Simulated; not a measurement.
# Mg8Gd4, PBE: a self-consistent calculation at fixed positions

Program: an electronic-structure code (development build), plane waves with its own PAW datasets. The cell matches entry 1523326 of the Crystallography Open Database, at 1.044 times its volume per atom.

## Input

Lengths are in Å, energies in eV and positions fractional. Keys for the starting density, mixing and convergence are left out.

```yaml
crystal:
  lattice:
    - [4.33734901, 4.33734901, 8.67469803]
    - [-4.33734901, 4.33734901, 0.0]
    - [4.33734901, 4.33734901, 0.0]
  atoms:
    - { symbol: Mg, position: [0.125, 0.5, 0.625] }
    - { symbol: Mg, position: [0.625, 0.0, 0.625] }
    - { symbol: Mg, position: [0.375, 0.75, 0.625] }
    - { symbol: Mg, position: [0.875, 0.25, 0.625] }
    - { symbol: Mg, position: [0.125, 0.5, 0.125] }
    - { symbol: Mg, position: [0.625, 0.0, 0.125] }
    - { symbol: Mg, position: [0.375, 0.25, 0.625] }
    - { symbol: Mg, position: [0.875, 0.75, 0.625] }
    - { symbol: Gd, position: [0.0, 0.0, 0.0], spin: 7.0 }
    - { symbol: Gd, position: [0.5, 0.5, 0.0], spin: -7.0 }
    - { symbol: Gd, position: [0.25, 0.0, 0.25], spin: 7.0 }
    - { symbol: Gd, position: [0.75, 0.5, 0.25], spin: -7.0 }
kpoints:
  mp_grid: { grid: [2, 3, 4], shift: [0.5, 0.0, 0.0] }
magnetization:
  spin_polarized: true
scf:
  occupations: { method: fermi_dirac }
hamiltonian:
  pseudopotentials: { kind: paw }
  xc: pbe
basis:
  ecutwfc: 420
```

## Result

- Free energy: -52720.7441 eV per cell, -4393.3953 eV per atom (its zero depends on the PAW datasets)
- Energy extrapolated to zero smearing: -52720.4664 eV per cell
- Valence electrons: 152
- k-points at the start of the run: 8
- Spin: collinear
- Total spin moment of the cell: about 0.0 μB

Electrons near each atom are the smooth valence density's integral over a sphere (radii in Å: Mg 1.40, Gd 1.40). The spheres may overlap, only waves up to 11 Å⁻¹ are summed, and the values aren't ionic charges. The spin moments are the program's own, from other spheres that don't overlap.

| Atom | Electrons | Spin moment, μB |
|---|---|---|
| Mg 1 | 8.92 | -0.01 |
| Mg 2 | 8.92 | 0.01 |
| Mg 3 | 8.92 | 0.00 |
| Mg 4 | 8.92 | 0.00 |
| Mg 5 | 8.92 | -0.01 |
| Mg 6 | 8.92 | 0.01 |
| Mg 7 | 8.92 | 0.00 |
| Mg 8 | 8.92 | 0.00 |
| Gd 9 | 15.62 | 7.17 |
| Gd 10 | 15.62 | -7.17 |
| Gd 11 | 15.62 | 7.17 |
| Gd 12 | 15.62 | -7.17 |

Long-wave Fourier components of the smooth valence density, as its integral over the cell times exp(-iG·r), in electrons:

| h k l | d, Å | Re | Im |
|---|---|---|---|
| 0 0 1 | 5.008 | 4.26 | -4.26 |
| 1 1 0 | 5.008 | 4.27 | -4.27 |
| 1 -1 0 | 5.008 | 4.27 | -4.27 |
| 2 0 1 | 5.008 | 4.26 | 4.26 |
| 2 0 0 | 4.337 | 0.00 | -0.02 |
| 1 1 -1 | 3.067 | 42.1 | 0.00 |
| 1 -1 -1 | 3.067 | 42.1 | 0.00 |
| 3 1 1 | 3.067 | 42.1 | 0.00 |
| 3 -1 1 | 3.067 | 42.1 | 0.00 |
| 0 2 0 | 3.067 | 42.2 | 0.00 |
| 2 0 2 | 3.067 | 42.0 | 0.00 |
| 2 0 -1 | 2.615 | 37.1 | -37.1 |
| 3 1 0 | 2.615 | 37.1 | 37.1 |
| 3 -1 0 | 2.615 | 37.1 | 37.1 |

This state isn't known to be the ground state.
